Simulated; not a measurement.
# YbTl, PBEsol: a self-consistent calculation at fixed positions

Program: an electronic-structure code (development build), plane waves with its own PAW datasets. The cell is a known structure type with other elements put in, at an estimated volume. It was generated, and needn't be a real material.

## Input

Lengths are in Å, energies in eV and positions fractional. Keys for the starting density, mixing and convergence are left out.

```yaml
crystal:
  lattice:
    - [4.265105, 0.0, 0.0]
    - [0.0, 4.265105, 0.0]
    - [0.0, 0.0, 5.296426]
  atoms:
    - { symbol: Yb, position: [0.5, 0.5, 0.5] }
    - { symbol: Tl, position: [0.0, 0.0, 0.0] }
kpoints:
  mp_grid: { grid: [4, 4, 4], shift: [0.0, 0.0, 0.5] }
magnetization:
  spin_polarized: false
scf:
  occupations: { method: fermi_dirac }
  lower_state_search: "off"
hamiltonian:
  pseudopotentials: { kind: paw }
  xc: pbesol
basis:
  ecutwfc: 420
```

## Result

- Free energy: -24971.5658 eV per cell, -12485.7829 eV per atom (its zero depends on the PAW datasets)
- Energy extrapolated to zero smearing: -24971.5043 eV per cell
- Valence electrons: 37
- k-points at the start of the run: 12
- Spin: not polarised

Electrons near each atom are the smooth valence density's integral over a sphere (radii in Å: Yb 1.40, Tl 1.40). The spheres may overlap, only waves up to 11 Å⁻¹ are summed, and the values aren't ionic charges.

| Atom | Electrons |
|---|---|
| Yb 1 | 21.87 |
| Tl 2 | 11.17 |

Long-wave Fourier components of the smooth valence density, as the integral over the cell of the density times exp(-iG·r), in electrons:

| h k l | d, Å | Re | Im |
|---|---|---|---|
| 0 0 1 | 5.296 | -10.3 | 0.00 |
| 0 1 0 | 4.265 | -9.96 | 0.00 |
| 1 0 0 | 4.265 | -9.96 | 0.00 |
| 0 1 1 | 3.322 | 24.9 | 0.00 |
| 0 1 -1 | 3.322 | 24.9 | 0.00 |
| 1 0 1 | 3.322 | 24.9 | 0.00 |
| 1 0 -1 | 3.322 | 24.9 | 0.00 |
| 1 1 0 | 3.016 | 23.5 | 0.00 |
| 1 -1 0 | 3.016 | 23.5 | 0.00 |
| 0 0 2 | 2.648 | 21.2 | 0.00 |
| 1 1 1 | 2.621 | -9.35 | 0.00 |
| 1 1 -1 | 2.621 | -9.35 | 0.00 |
| 1 -1 1 | 2.621 | -9.35 | 0.00 |
| 1 -1 -1 | 2.621 | -9.35 | 0.00 |

This state isn't known to be the ground state.
